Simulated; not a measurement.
# GeAuSc, r2SCAN: a self-consistent calculation at fixed positions

Program: an electronic-structure code (development build), plane waves with its own PAW datasets. The cell is a known structure type with other elements put in, at an estimated volume. It was generated, and needn't be a real material.

## Input

Lengths are in Å, energies in eV and positions fractional. Keys for the starting density, mixing and convergence are left out.

```yaml
crystal:
  lattice:
    - [0.0, 3.115344, 3.115344]
    - [3.115344, 0.0, 3.115344]
    - [3.115344, 3.115344, 0.0]
  atoms:
    - { symbol: Ge, position: [0.0, 0.0, 0.0] }
    - { symbol: Au, position: [0.75, 0.75, 0.75] }
    - { symbol: Sc, position: [0.5, 0.5, 0.5] }
kpoints:
  mp_grid: { grid: [5, 5, 5], shift: [0.0, 0.0, 0.0] }
magnetization:
  spin_polarized: false
scf:
  occupations: { method: cold, width: 0.0112 }
  lower_state_search: "off"
hamiltonian:
  pseudopotentials: { kind: paw }
  xc: r2scan
basis:
  ecutwfc: 500
```

## Result

- Free energy: -19609.3251 eV per cell, -6536.4417 eV per atom (its zero depends on the PAW datasets)
- Energy extrapolated to zero smearing: -19609.3251 eV per cell
- Valence electrons: 44
- k-points at the start of the run: 10
- Spin: not polarised

Electrons near each atom are the smooth valence density's integral over a sphere (radii in Å: Ge 1.40, Au 1.40, Sc 1.40). The spheres may overlap, only waves up to 11 Å⁻¹ are summed, and the values aren't ionic charges.

| Atom | Electrons |
|---|---|
| Ge 1 | 12.98 |
| Au 2 | 18.09 |
| Sc 3 | 9.60 |

Long-wave Fourier components of the smooth valence density, as the integral over the cell of the density times exp(-iG·r), in electrons:

| h k l | d, Å | Re | Im |
|---|---|---|---|
| 0 1 0 | 3.597 | 3.43 | 13.5 |
| 1 0 0 | 3.597 | 3.43 | 13.5 |
| 1 1 1 | 3.597 | 3.43 | -13.5 |
| 0 0 1 | 3.597 | 3.43 | 13.5 |
| 0 1 1 | 3.115 | 4.27 | 0.00 |
| 1 0 1 | 3.115 | 4.27 | 0.00 |
| 1 1 0 | 3.115 | 4.27 | 0.00 |
| 1 2 1 | 2.203 | 20.6 | 0.00 |
| 2 1 1 | 2.203 | 20.6 | 0.00 |
| 0 1 -1 | 2.203 | 20.6 | 0.00 |
| 1 0 -1 | 2.203 | 20.6 | 0.00 |
| 1 1 2 | 2.203 | 20.6 | 0.00 |
| 1 -1 0 | 2.203 | 20.6 | 0.00 |
| 0 2 1 | 1.879 | 3.17 | -6.16 |

This state isn't known to be the ground state.
